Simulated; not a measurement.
# ScH2, PBE: a self-consistent calculation at fixed positions

Program: an electronic-structure code (development build), plane waves with its own PAW datasets. The cell matches entry 9009038 of the Crystallography Open Database, at 1.011 times its volume per atom.

## Input

Lengths are in Å, energies in eV and positions fractional. Keys for the starting density, mixing and convergence are left out.

```yaml
crystal:
  lattice:
    - [0.0, 2.400594, 2.400594]
    - [2.400594, 0.0, 2.400594]
    - [2.400594, 2.400594, 0.0]
  atoms:
    - { symbol: Sc, position: [0.0, 0.0, 0.0] }
    - { symbol: H, position: [0.25, 0.25, 0.25] }
    - { symbol: H, position: [0.75, 0.75, 0.75] }
kpoints:
  mp_grid: { grid: [6, 6, 6], shift: [0.0, 0.0, 0.0] }
magnetization:
  spin_polarized: false
scf:
  occupations: { method: fermi_dirac }
  lower_state_search: "off"
hamiltonian:
  pseudopotentials: { kind: paw }
  xc: pbe
basis:
  ecutwfc: 420
```

## Result

- Free energy: -2169.5831 eV per cell, -723.1944 eV per atom (its zero depends on the PAW datasets)
- Energy extrapolated to zero smearing: -2169.5708 eV per cell
- Valence electrons: 13
- k-points at the start of the run: 16
- Spin: not polarised

Electrons near each atom are the smooth valence density's integral over a sphere (radii in Å: Sc 1.40, H 0.66). The spheres may overlap, only waves up to 11 Å⁻¹ are summed, and the values aren't ionic charges.

| Atom | Electrons |
|---|---|
| Sc 1 | 9.64 |
| H 2 | 0.70 |
| H 3 | 0.70 |

Long-wave Fourier components of the smooth valence density, as its integral over the cell times exp(-iG·r), in electrons:

| h k l | d, Å | Re | Im |
|---|---|---|---|
| 0 0 1 | 2.772 | 5.86 | 0.00 |
| 0 1 0 | 2.772 | 5.86 | 0.00 |
| 1 0 0 | 2.772 | 5.86 | 0.00 |
| 1 1 1 | 2.772 | 5.86 | 0.00 |
| 0 1 1 | 2.401 | 3.91 | 0.00 |
| 1 0 1 | 2.401 | 3.91 | 0.00 |
| 1 1 0 | 2.401 | 3.91 | 0.00 |
| 0 1 -1 | 1.698 | 3.87 | 0.00 |
| 1 0 -1 | 1.698 | 3.87 | 0.00 |
| 1 1 2 | 1.698 | 3.87 | 0.00 |
| 1 2 1 | 1.698 | 3.87 | 0.00 |
| 1 -1 0 | 1.698 | 3.87 | 0.00 |
| 2 1 1 | 1.698 | 3.87 | 0.00 |
| 0 1 2 | 1.448 | 2.19 | 0.00 |

This state isn't known to be the ground state.
